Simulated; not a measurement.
# LiN6B3Sr4, r2SCAN: a self-consistent calculation at fixed positions

Program: an electronic-structure code (development build), plane waves with its own PAW datasets. The cell is a known structure type with other elements put in, at an estimated volume. It was generated, and needn't be a real material.

## Input

Lengths are in Å, energies in eV and positions fractional. Keys for the starting density, mixing and convergence are left out.

```yaml
crystal:
  lattice:
    - [-3.711304, 3.711304, 3.711304]
    - [3.711304, -3.711304, 3.711304]
    - [3.711304, 3.711304, -3.711304]
  atoms:
    - { symbol: Li, position: [0.0, 0.0, 0.0] }
    - { symbol: "N", position: [0.0, 0.316, 0.316] }
    - { symbol: "N", position: [0.316, 0.0, 0.316] }
    - { symbol: "N", position: [0.0, 0.684, 0.684] }
    - { symbol: "N", position: [0.684, 0.0, 0.684] }
    - { symbol: "N", position: [0.316, 0.316, 0.0] }
    - { symbol: "N", position: [0.684, 0.684, 0.0] }
    - { symbol: B, position: [0.0, 0.5, 0.5] }
    - { symbol: B, position: [0.5, 0.0, 0.5] }
    - { symbol: B, position: [0.5, 0.5, 0.0] }
    - { symbol: Sr, position: [0.5, 0.5, 0.5] }
    - { symbol: Sr, position: [0.5, 0.0, 0.0] }
    - { symbol: Sr, position: [0.0, 0.0, 0.5] }
    - { symbol: Sr, position: [0.0, 0.5, 0.0] }
kpoints:
  mp_grid: { grid: [4, 4, 4], shift: [0.0, 0.0, 0.0] }
magnetization:
  spin_polarized: false
scf:
  occupations: { method: fermi_dirac }
  lower_state_search: "off"
hamiltonian:
  pseudopotentials: { kind: paw }
  xc: r2scan
basis:
  ecutwfc: 500
```

## Result

- Free energy: -17221.9635 eV per cell, -1230.1402 eV per atom (its zero depends on the PAW datasets)
- Energy extrapolated to zero smearing: -17221.9635 eV per cell
- Valence electrons: 82
- k-points at the start of the run: 8
- Spin: not polarised

Electrons near each atom are the smooth valence density's integral over a sphere (radii in Å: Li 1.40, N 1.02, B 1.15, Sr 1.40). The spheres may overlap, only waves up to 11 Å⁻¹ are summed, and the values aren't ionic charges.

| Atom | Electrons |
|---|---|
| Li 1 | 2.79 |
| N 2 | 5.09 |
| N 3 | 5.09 |
| N 4 | 5.09 |
| N 5 | 5.09 |
| N 6 | 5.09 |
| N 7 | 5.09 |
| B 8 | 4.26 |
| B 9 | 4.26 |
| B 10 | 4.26 |
| Sr 11 | 8.09 |
| Sr 12 | 8.09 |
| Sr 13 | 8.09 |
| Sr 14 | 8.09 |

Long-wave Fourier components of the smooth valence density, as its integral over the cell times exp(-iG·r), in electrons:

| h k l | d, Å | Re | Im |
|---|---|---|---|
| 1 0 -1 | 5.249 | 2.07 | 0.00 |
| 1 -1 0 | 5.249 | 2.07 | 0.00 |
| 0 0 1 | 5.249 | 2.07 | 0.00 |
| 0 1 0 | 5.249 | 2.07 | 0.00 |
| 0 1 -1 | 5.249 | 2.07 | 0.00 |
| 1 0 0 | 5.249 | 2.07 | 0.00 |
| 1 -1 -1 | 3.711 | -5.28 | 0.00 |
| 1 1 -1 | 3.711 | -5.28 | 0.00 |
| 1 -1 1 | 3.711 | -5.28 | 0.00 |
| 2 -1 -1 | 3.030 | -10.2 | 0.00 |
| 0 1 1 | 3.030 | -10.2 | 0.00 |
| 0 1 -2 | 3.030 | -10.2 | 0.00 |
| 0 2 -1 | 3.030 | -10.2 | 0.00 |
| 1 0 1 | 3.030 | -10.2 | 0.00 |

This state isn't known to be the ground state.
